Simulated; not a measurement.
# Pr3Tl, a composed functional: a self-consistent calculation at fixed positions

Program: an electronic-structure code (development build), plane waves with its own PAW datasets. The cell is a crystal's, with a point defect. It was generated, and needn't be a real material.

## Input

Lengths are in Å, energies in eV and positions fractional. Keys for the starting density, mixing and convergence are left out.

```yaml
crystal:
  lattice:
    - [4.897847, -0.046065, 0.010717]
    - [-0.046065, 5.179865, -0.071058]
    - [0.010717, -0.071058, 4.981036]
  atoms:
    - { symbol: Pr, position: [0.072416, 0.512065, 0.526691] }
    - { symbol: Tl, position: [0.483011, 0.007896, 0.509523] }
    - { symbol: Pr, position: [0.528522, 0.509729, 0.06921] }
    - { symbol: Pr, position: [0.064547, 0.977807, 0.970417] }
kpoints:
  mp_grid: { grid: [4, 4, 4], shift: [0.5, 0.5, 0.0] }
magnetization:
  spin_polarized: false
scf:
  occupations: { method: methfessel_paxton, width: 0.0246 }
  lower_state_search: "off"
hamiltonian:
  pseudopotentials: { kind: paw }
  xc:
    exchange: { pbe: { weight: 1.0, kappa: 1.0, mu: 0.2718 } }
    correlation: pbe
basis:
  ecutwfc: 420
```

## Result

- Free energy: -32518.6651 eV per cell, -8129.6663 eV per atom (its zero depends on the PAW datasets)
- Energy extrapolated to zero smearing: -32518.6648 eV per cell
- Valence electrons: 52
- k-points at the start of the run: 32
- Spin: not polarised

Electrons near each atom are the smooth valence density's integral over a sphere (radii in Å: Pr 1.40, Tl 1.40). The spheres may overlap, only waves up to 11 Å⁻¹ are summed, and the values aren't ionic charges.

| Atom | Electrons |
|---|---|
| Pr 1 | 10.52 |
| Tl 2 | 11.41 |
| Pr 3 | 10.50 |
| Pr 4 | 10.50 |

Long-wave Fourier components of the smooth valence density, as its integral over the cell times exp(-iG·r), in electrons:

| h k l | d, Å | Re | Im |
|---|---|---|---|
| 0 1 0 | 5.178 | 0.79 | 2.13 |
| 0 0 1 | 4.980 | -1.78 | -0.05 |
| 1 0 0 | 4.897 | -2.41 | -7.15 |
| 0 1 -1 | 3.640 | -0.84 | -2.36 |
| 1 -1 0 | 3.591 | -1.81 | -3.12 |
| 0 1 1 | 3.540 | -1.04 | 4.73 |
| 1 1 0 | 3.526 | -0.81 | -0.34 |
| 1 0 1 | 3.498 | 3.69 | 6.73 |
| 1 0 -1 | 3.485 | 0.58 | -2.25 |
| 1 -1 1 | 2.944 | 21.0 | -6.94 |
| 1 1 -1 | 2.900 | 21.4 | -2.39 |
| 1 -1 -1 | 2.882 | 20.3 | -1.54 |
| 1 1 1 | 2.856 | 19.6 | -6.99 |
| 0 2 0 | 2.589 | 18.7 | -0.60 |

This state isn't known to be the ground state.
